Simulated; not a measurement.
# Ag2Mg4Yb2O4H8, PBE: a self-consistent calculation at fixed positions

Program: an electronic-structure code (development build), plane waves with its own PAW datasets. The cell is a stack of two films. It was generated, and needn't be a real material.

## Input

Lengths are in Å, energies in eV and positions fractional. Keys for the starting density, mixing and convergence are left out.

```yaml
crystal:
  lattice:
    - [4.846923, 0.017315, 0.014697]
    - [2.438457, 4.205049, 0.011493]
    - [0.049738, 0.016195, 16.389196]
  atoms:
    - { symbol: Ag, position: [0.799411, 0.261565, 0.244003] }
    - { symbol: Ag, position: [0.464976, 0.909619, 0.520564] }
    - { symbol: Mg, position: [0.780892, 0.27547, 0.035044] }
    - { symbol: Mg, position: [0.463814, 0.915874, 0.313813] }
    - { symbol: Mg, position: [0.117147, 0.594239, 0.175604] }
    - { symbol: Mg, position: [0.790006, 0.264431, 0.451764] }
    - { symbol: Yb, position: [0.459645, 0.907997, 0.106605] }
    - { symbol: Yb, position: [0.11818, 0.597137, 0.378398] }
    - { symbol: O, position: [0.427983, 0.197404, 0.955941] }
    - { symbol: O, position: [0.092011, 0.87633, 0.739153] }
    - { symbol: O, position: [0.074204, 0.884451, 0.589862] }
    - { symbol: O, position: [0.42594, 0.202644, 0.793843] }
    - { symbol: H, position: [0.403102, 0.20781, 0.891872] }
    - { symbol: H, position: [0.086019, 0.86246, 0.685328] }
    - { symbol: H, position: [0.279882, 0.47431, 0.971277] }
    - { symbol: H, position: [0.209179, 0.625074, 0.762106] }
    - { symbol: H, position: [0.199956, 0.992951, 0.571275] }
    - { symbol: H, position: [0.293122, 0.099705, 0.777425] }
    - { symbol: H, position: [0.836992, 0.98695, 0.570292] }
    - { symbol: H, position: [0.660587, 0.088911, 0.776353] }
kpoints:
  mp_grid: { grid: [4, 4, 2], shift: [0.0, 0.0, 0.5] }
magnetization:
  spin_polarized: false
scf:
  occupations: { method: fermi_dirac }
  lower_state_search: "off"
hamiltonian:
  pseudopotentials: { kind: paw }
  xc: pbe
basis:
  ecutwfc: 420
```

## Result

- Free energy: -52858.9192 eV per cell, -2642.9460 eV per atom (its zero depends on the PAW datasets)
- Energy extrapolated to zero smearing: -52858.7731 eV per cell
- Valence electrons: 158
- k-points at the start of the run: 16
- Spin: not polarised

Electrons near each atom are the smooth valence density's integral over a sphere (radii in Å: Ag 1.40, Mg 1.40, Yb 1.40, O 0.95, H 0.66). The spheres may overlap, only waves up to 11 Å⁻¹ are summed, and the values aren't ionic charges.

| Atom | Electrons |
|---|---|
| Ag 1 | 17.99 |
| Ag 2 | 18.30 |
| Mg 3 | 8.89 |
| Mg 4 | 8.96 |
| Mg 5 | 8.97 |
| Mg 6 | 8.95 |
| Yb 7 | 22.07 |
| Yb 8 | 22.08 |
| O 9 | 5.77 |
| O 10 | 5.96 |
| O 11 | 5.91 |
| O 12 | 5.91 |
| H 13 | 0.86 |
| H 14 | 1.33 |
| H 15 | 0.65 |
| H 16 | 0.73 |
| H 17 | 1.16 |
| H 18 | 0.88 |
| H 19 | 0.88 |
| H 20 | 0.90 |

Long-wave Fourier components of the smooth valence density, as its integral over the cell times exp(-iG·r), in electrons:

| h k l | d, Å | Re | Im |
|---|---|---|---|
| 0 0 1 | 16.389 | -13.7 | -48.3 |
| 0 0 2 | 8.194 | 5.27 | -4.94 |
| 0 0 3 | 5.463 | -10.0 | -18.9 |
| 1 1 0 | 4.210 | -2.96 | -3.10 |
| 0 1 0 | 4.196 | 23.0 | 3.96 |
| 1 0 0 | 4.184 | -13.1 | -10.2 |
| 0 0 4 | 4.097 | 4.69 | -14.7 |
| 1 1 1 | 4.084 | -12.1 | -1.93 |
| 1 1 -1 | 4.072 | 2.81 | -6.43 |
| 0 1 1 | 4.067 | 3.90 | -5.01 |
| 0 1 -1 | 4.063 | -0.69 | -30.9 |
| 1 0 1 | 4.058 | -6.78 | 3.68 |
| 1 0 -1 | 4.050 | -24.5 | 9.07 |
| 1 1 2 | 3.754 | -38.7 | -14.9 |

This state isn't known to be the ground state.
